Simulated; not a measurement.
# Ga16Se16S, PBE: a self-consistent calculation at fixed positions

Program: an electronic-structure code (development build), plane waves with its own PAW datasets. The cell is a crystal's, with a point defect. It was generated, and needn't be a real material.

## Input

Lengths are in Å, energies in eV and positions fractional. Keys for the starting density, mixing and convergence are left out.

```yaml
crystal:
  lattice:
    - [2.68494, -2.970962, 5.463056]
    - [-0.108466, -8.054735, -2.248219]
    - [10.506296, 2.954473, -2.62304]
  atoms:
    - { symbol: Ga, position: [0.996125, 0.026172, 0.998083] }
    - { symbol: Ga, position: [0.005332, 0.740039, 0.244343] }
    - { symbol: Ga, position: [0.017372, 0.493056, 0.495863] }
    - { symbol: Ga, position: [0.001347, 0.261795, 0.75197] }
    - { symbol: Ga, position: [0.512609, 0.374456, 0.64157] }
    - { symbol: Ga, position: [0.496112, 0.110264, 0.85951] }
    - { symbol: Ga, position: [0.483798, 0.87503, 0.126461] }
    - { symbol: Ga, position: [0.477316, 0.648935, 0.373406] }
    - { symbol: Ga, position: [0.769739, 0.185745, 0.308766] }
    - { symbol: Ga, position: [0.751267, 0.938795, 0.556938] }
    - { symbol: Ga, position: [0.754717, 0.690015, 0.81481] }
    - { symbol: Ga, position: [0.734264, 0.453735, 0.065579] }
    - { symbol: Ga, position: [0.242774, 0.575702, 0.945465] }
    - { symbol: Ga, position: [0.251973, 0.323521, 0.192862] }
    - { symbol: Ga, position: [0.271777, 0.061246, 0.440426] }
    - { symbol: Ga, position: [0.261191, 0.807962, 0.704533] }
    - { symbol: Se, position: [0.368558, 0.582218, 0.144987] }
    - { symbol: Se, position: [0.384775, 0.334403, 0.402349] }
    - { symbol: Se, position: [0.37861, 0.094708, 0.656746] }
    - { symbol: Se, position: [0.369103, 0.852574, 0.902169] }
    - { symbol: Se, position: [0.843969, 0.971824, 0.771862] }
    - { symbol: Se, position: [0.86827, 0.719107, 0.01784] }
    - { symbol: Se, position: [0.86682, 0.476498, 0.293504] }
    - { symbol: Se, position: [0.880326, 0.221975, 0.528101] }
    - { symbol: Se, position: [0.130371, 0.77221, 0.471733] }
    - { symbol: Se, position: [0.112663, 0.530733, 0.725795] }
    - { symbol: Se, position: [0.132758, 0.269765, 0.968967] }
    - { symbol: Se, position: [0.117181, 0.01441, 0.216778] }
    - { symbol: Se, position: [0.621638, 0.154355, 0.093756] }
    - { symbol: Se, position: [0.623751, 0.89879, 0.355368] }
    - { symbol: Se, position: [0.64642, 0.666671, 0.598913] }
    - { symbol: Se, position: [0.609973, 0.401739, 0.857731] }
    - { symbol: S, position: [0.516294, 0.161317, 0.482933] }
kpoints:
  mp_grid: { grid: [3, 3, 2], shift: [0.0, 0.0, 0.0] }
magnetization:
  spin_polarized: false
scf:
  occupations: { method: cold, width: 0.2248 }
  lower_state_search: "off"
hamiltonian:
  pseudopotentials: { kind: paw }
  xc: pbe
total_charge: 2
basis:
  ecutwfc: 420
```

## Result

- Free energy: -148958.5629 eV per cell, -4513.8958 eV per atom (its zero depends on the PAW datasets)
- Energy extrapolated to zero smearing: -148958.5536 eV per cell
- Valence electrons: 468
- k-points at the start of the run: 10
- Spin: not polarised

Electrons near each atom are the smooth valence density's integral over a sphere (radii in Å: Ga 1.40, Se 1.40, S 1.32). The spheres may overlap, only waves up to 11 Å⁻¹ are summed, and the values aren't ionic charges.

| Atom | Electrons |
|---|---|
| Ga 1 | 11.96 |
| Ga 2 | 11.91 |
| Ga 3 | 11.99 |
| Ga 4 | 11.92 |
| Ga 5 | 12.11 |
| Ga 6 | 12.07 |
| Ga 7 | 11.90 |
| Ga 8 | 11.98 |
| Ga 9 | 12.04 |
| Ga 10 | 12.17 |
| Ga 11 | 12.02 |
| Ga 12 | 11.92 |
| Ga 13 | 12.00 |
| Ga 14 | 11.93 |
| Ga 15 | 12.44 |
| Ga 16 | 11.89 |
| Se 17 | 15.19 |
| Se 18 | 15.59 |
| Se 19 | 15.32 |
| Se 20 | 15.19 |
| Se 21 | 15.08 |
| Se 22 | 15.08 |
| Se 23 | 15.05 |
| Se 24 | 15.12 |
| Se 25 | 15.06 |
| Se 26 | 15.11 |
| Se 27 | 15.10 |
| Se 28 | 15.12 |
| Se 29 | 15.03 |
| Se 30 | 15.29 |
| Se 31 | 15.04 |
| Se 32 | 15.12 |
| S 33 | 6.49 |

Long-wave Fourier components of the smooth valence density, as its integral over the cell times exp(-iG·r), in electrons:

| h k l | d, Å | Re | Im |
|---|---|---|---|
| 0 0 1 | 10.922 | -3.40 | 2.66 |
| 0 1 0 | 7.990 | 4.20 | -1.56 |
| 0 1 -1 | 7.260 | -5.73 | 1.31 |
| 1 0 0 | 6.594 | -8.28 | -0.18 |
| 1 0 1 | 5.948 | -1.63 | -6.55 |
| 0 1 1 | 5.861 | -5.66 | 6.81 |
| 1 1 0 | 5.741 | -9.10 | 5.59 |
| 0 0 2 | 5.461 | 3.84 | 7.09 |
| 1 0 -1 | 5.384 | 6.24 | -2.60 |
| 1 1 -1 | 5.215 | 10.0 | 3.79 |
| 0 1 -2 | 5.060 | 3.41 | -4.34 |
| 1 1 1 | 4.958 | 9.72 | -12.4 |
| 1 -1 0 | 4.614 | -9.38 | -1.31 |
| 1 -1 1 | 4.604 | 9.16 | -1.55 |

This state isn't known to be the ground state.
